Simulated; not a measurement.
# Bi2O4ClEu, PBE: a self-consistent calculation at fixed positions

Program: an electronic-structure code (development build), plane waves with its own PAW datasets. The cell is disordered. It was generated, and needn't be a real material.

## Input

Lengths are in Å, energies in eV and positions fractional. Keys for the starting density, mixing and convergence are left out.

```yaml
crystal:
  lattice:
    - [5.09727, -0.40895, -1.091755]
    - [-0.281662, 3.462844, -4.367406]
    - [-0.320864, 2.508093, 4.659767]
  atoms:
    - { symbol: Bi, position: [0.217182, 0.311865, 0.598804] }
    - { symbol: Bi, position: [0.860711, 0.857518, 0.564329] }
    - { symbol: O, position: [0.988002, 0.293685, 0.932494] }
    - { symbol: O, position: [0.994742, 0.937169, 0.172989] }
    - { symbol: O, position: [0.610509, 0.561791, 0.657046] }
    - { symbol: O, position: [0.338874, 0.70177, 0.3142] }
    - { symbol: Cl, position: [0.653005, 0.49753, 0.042393] }
    - { symbol: Eu, position: [0.451647, 0.00914, 0.040056] }
kpoints:
  mp_grid: { grid: [4, 4, 4], shift: [0.5, 0.5, 0.0] }
magnetization:
  spin_polarized: false
scf:
  occupations: { method: fermi_dirac }
  lower_state_search: "off"
hamiltonian:
  pseudopotentials: { kind: paw }
  xc: pbe
basis:
  ecutwfc: 420
```

## Result

- Free energy: -36894.5591 eV per cell, -4611.8199 eV per atom (its zero depends on the PAW datasets)
- Energy extrapolated to zero smearing: -36894.0861 eV per cell
- Valence electrons: 78
- k-points at the start of the run: 32
- Spin: not polarised

Electrons near each atom are the smooth valence density's integral over a sphere (radii in Å: Bi 1.40, O 0.95, Cl 1.28, Eu 1.40). The spheres may overlap, only waves up to 11 Å⁻¹ are summed, and the values aren't ionic charges.

| Atom | Electrons |
|---|---|
| Bi 1 | 12.69 |
| Bi 2 | 12.66 |
| O 3 | 5.46 |
| O 4 | 5.45 |
| O 5 | 5.46 |
| O 6 | 5.32 |
| Cl 7 | 6.27 |
| Eu 8 | 14.65 |

Long-wave Fourier components of the smooth valence density, as the integral over the cell of the density times exp(-iG·r), in electrons:

| h k l | d, Å | Re | Im |
|---|---|---|---|
| 0 1 0 | 5.130 | 7.61 | 1.67 |
| 1 0 0 | 5.014 | -2.18 | -2.59 |
| 0 0 1 | 4.689 | 0.68 | 3.17 |
| 0 1 -1 | 4.423 | -0.47 | 1.88 |
| 1 0 -1 | 4.024 | -6.93 | -2.53 |
| 1 1 -1 | 3.747 | -0.80 | -5.60 |
| 1 -1 0 | 3.678 | 13.6 | 2.71 |
| 1 1 0 | 3.500 | -8.42 | -3.72 |
| 1 0 1 | 3.032 | -11.5 | 3.90 |
| 1 -1 1 | 3.007 | -22.8 | 3.50 |
| 0 1 1 | 2.938 | 14.8 | -13.5 |
| 1 -1 -1 | 2.792 | -15.9 | -16.0 |
| 0 2 -1 | 2.744 | 18.4 | -0.41 |
| 1 1 -2 | 2.567 | -20.0 | -7.64 |

This state isn't known to be the ground state. Spin polarisation was switched off, and a magnetic state may lie much lower.
